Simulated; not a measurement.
# Ce4Co2VSn4, a composed functional: a self-consistent calculation at fixed positions

Program: an electronic-structure code (development build), plane waves with its own PAW datasets. The cell is a known structure type with other elements put in, then strained and with its atoms displaced. It was generated, and needn't be a real material.

## Input

Lengths are in Å, energies in eV and positions fractional. Keys for the starting density, mixing and convergence are left out.

```yaml
crystal:
  lattice:
    - [-0.049131, 4.523832, 0.022817]
    - [8.292983, -2.352193, -0.093877]
    - [2.341158, -0.061209, -6.968773]
  atoms:
    - { symbol: Ce, position: [0.372048, 0.706215, 0.941293] }
    - { symbol: Ce, position: [0.647144, 0.306397, 0.048543] }
    - { symbol: Ce, position: [0.54828, 0.180576, 0.62911] }
    - { symbol: Ce, position: [0.385392, 0.813429, 0.381243] }
    - { symbol: Co, position: [0.2377, 0.429085, 0.37666] }
    - { symbol: Co, position: [0.78455, 0.546217, 0.62412] }
    - { symbol: V, position: [0.050684, 0.004002, 0.024534] }
    - { symbol: Sn, position: [0.061057, 0.138852, 0.336279] }
    - { symbol: Sn, position: [0.922037, 0.8614, 0.667282] }
    - { symbol: Sn, position: [0.207425, 0.406861, 0.734277] }
    - { symbol: Sn, position: [0.774975, 0.570349, 0.285464] }
kpoints:
  mp_grid: { grid: [4, 3, 3], shift: [0.0, 0.0, 0.0] }
magnetization:
  spin_polarized: false
scf:
  occupations: { method: fermi_dirac }
  lower_state_search: "off"
hamiltonian:
  pseudopotentials: { kind: paw }
  xc:
    exchange: { pbe: { weight: 1.0, kappa: 0.893, mu: 0.1446 } }
    correlation: pbe
basis:
  ecutwfc: 420
```

## Result

- Free energy: -62916.6501 eV per cell, -5719.6955 eV per atom (its zero depends on the PAW datasets)
- Energy extrapolated to zero smearing: -62916.1814 eV per cell
- Valence electrons: 151
- k-points at the start of the run: 19
- Spin: not polarised

Electrons near each atom are the smooth valence density's integral over a sphere (radii in Å: Ce 1.40, Co 1.39, V 1.40, Sn 1.40). The spheres may overlap, only waves up to 11 Å⁻¹ are summed, and the values aren't ionic charges.

| Atom | Electrons |
|---|---|
| Ce 1 | 9.34 |
| Ce 2 | 9.37 |
| Ce 3 | 9.35 |
| Ce 4 | 9.33 |
| Co 5 | 16.75 |
| Co 6 | 16.73 |
| V 7 | 11.72 |
| Sn 8 | 12.52 |
| Sn 9 | 12.48 |
| Sn 10 | 12.54 |
| Sn 11 | 12.54 |

Long-wave Fourier components of the smooth valence density, as its integral over the cell times exp(-iG·r), in electrons:

| h k l | d, Å | Re | Im |
|---|---|---|---|
| 0 1 0 | 7.811 | -21.9 | -3.86 |
| 0 0 1 | 6.945 | -23.2 | -0.33 |
| 0 1 1 | 6.319 | 10.8 | -0.68 |
| 0 1 -1 | 4.508 | 23.5 | 1.84 |
| 1 -1 0 | 4.365 | 22.4 | -5.14 |
| 1 0 0 | 4.324 | 15.5 | -4.38 |
| 0 2 1 | 4.012 | -20.2 | -3.20 |
| 0 2 0 | 3.905 | 17.8 | 4.76 |
| 1 -1 -1 | 3.876 | -13.2 | 2.40 |
| 1 0 1 | 3.812 | -12.8 | -2.85 |
| 0 1 2 | 3.648 | 16.8 | -3.00 |
| 1 0 -1 | 3.544 | 5.89 | -1.26 |
| 1 -1 1 | 3.538 | 4.83 | -3.08 |
| 0 0 2 | 3.472 | -8.18 | 0.10 |

This state isn't known to be the ground state.
